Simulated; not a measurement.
# Mn2O3, a composed functional: a self-consistent calculation at fixed positions

Program: an electronic-structure code (development build), plane waves with its own PAW datasets. The cell is a crystal's, with a point defect. It was generated, and needn't be a real material.

## Input

Lengths are in Å, energies in eV and positions fractional. Keys for the starting density, mixing and convergence are left out.

```yaml
crystal:
  lattice:
    - [2.62735, 4.536758, 0.041232]
    - [-2.601391, 4.521771, 0.053129]
    - [-0.007999, 0.036634, 3.501149]
  atoms:
    - { symbol: Mn, position: [0.328669, 0.342973, 0.475414] }
    - { symbol: Mn, position: [0.660138, 0.667774, 0.486736] }
    - { symbol: O, position: [0.494345, 0.494534, 0.983191] }
    - { symbol: O, position: [0.49096, 0.005255, 0.997416] }
    - { symbol: O, position: [0.000699, 0.502629, 0.022876] }
kpoints:
  mp_grid: { grid: [4, 4, 5], shift: [0.0, 0.5, 0.5] }
magnetization:
  spin_polarized: false
scf:
  occupations: { method: fermi_dirac, width: 0.0759 }
  lower_state_search: "off"
hamiltonian:
  pseudopotentials: { kind: paw }
  xc:
    exchange: { pbe: { weight: 1.0, kappa: 1.126, mu: 0.1174 } }
    correlation: pbesol
basis:
  ecutwfc: 420
```

## Result

- Free energy: -9406.3269 eV per cell, -1881.2654 eV per atom (its zero depends on the PAW datasets)
- Energy extrapolated to zero smearing: -9406.2016 eV per cell
- Valence electrons: 48
- k-points at the start of the run: 40
- Spin: not polarised

Electrons near each atom are the smooth valence density's integral over a sphere (radii in Å: Mn 1.40, O 0.95). The spheres may overlap, only waves up to 11 Å⁻¹ are summed, and the values aren't ionic charges.

| Atom | Electrons |
|---|---|
| Mn 1 | 13.89 |
| Mn 2 | 13.82 |
| O 3 | 5.38 |
| O 4 | 5.36 |
| O 5 | 5.37 |

Long-wave Fourier components of the smooth valence density, as the integral over the cell of the density times exp(-iG·r), in electrons:

| h k l | d, Å | Re | Im |
|---|---|---|---|
| 1 0 0 | 4.540 | -17.7 | -0.94 |
| 1 1 0 | 4.529 | -16.8 | 0.34 |
| 0 1 0 | 4.517 | -18.1 | 0.17 |
| 0 0 1 | 3.501 | -7.58 | -2.79 |
| 1 1 1 | 2.798 | 5.69 | 2.47 |
| 0 1 1 | 2.786 | 5.62 | 0.86 |
| 1 0 1 | 2.781 | 5.09 | -0.07 |
| 1 0 -1 | 2.764 | 6.32 | -0.18 |
| 0 1 -1 | 2.748 | 6.63 | -2.10 |
| 1 1 -1 | 2.742 | 4.47 | -1.72 |
| 2 1 0 | 2.621 | 14.8 | 0.68 |
| 1 -1 0 | 2.614 | 14.8 | 0.90 |
| 1 2 0 | 2.608 | 14.7 | -1.13 |
| 2 0 0 | 2.270 | 2.04 | 0.02 |

This state isn't known to be the ground state. Spin polarisation was switched off, and a magnetic state may lie much lower.
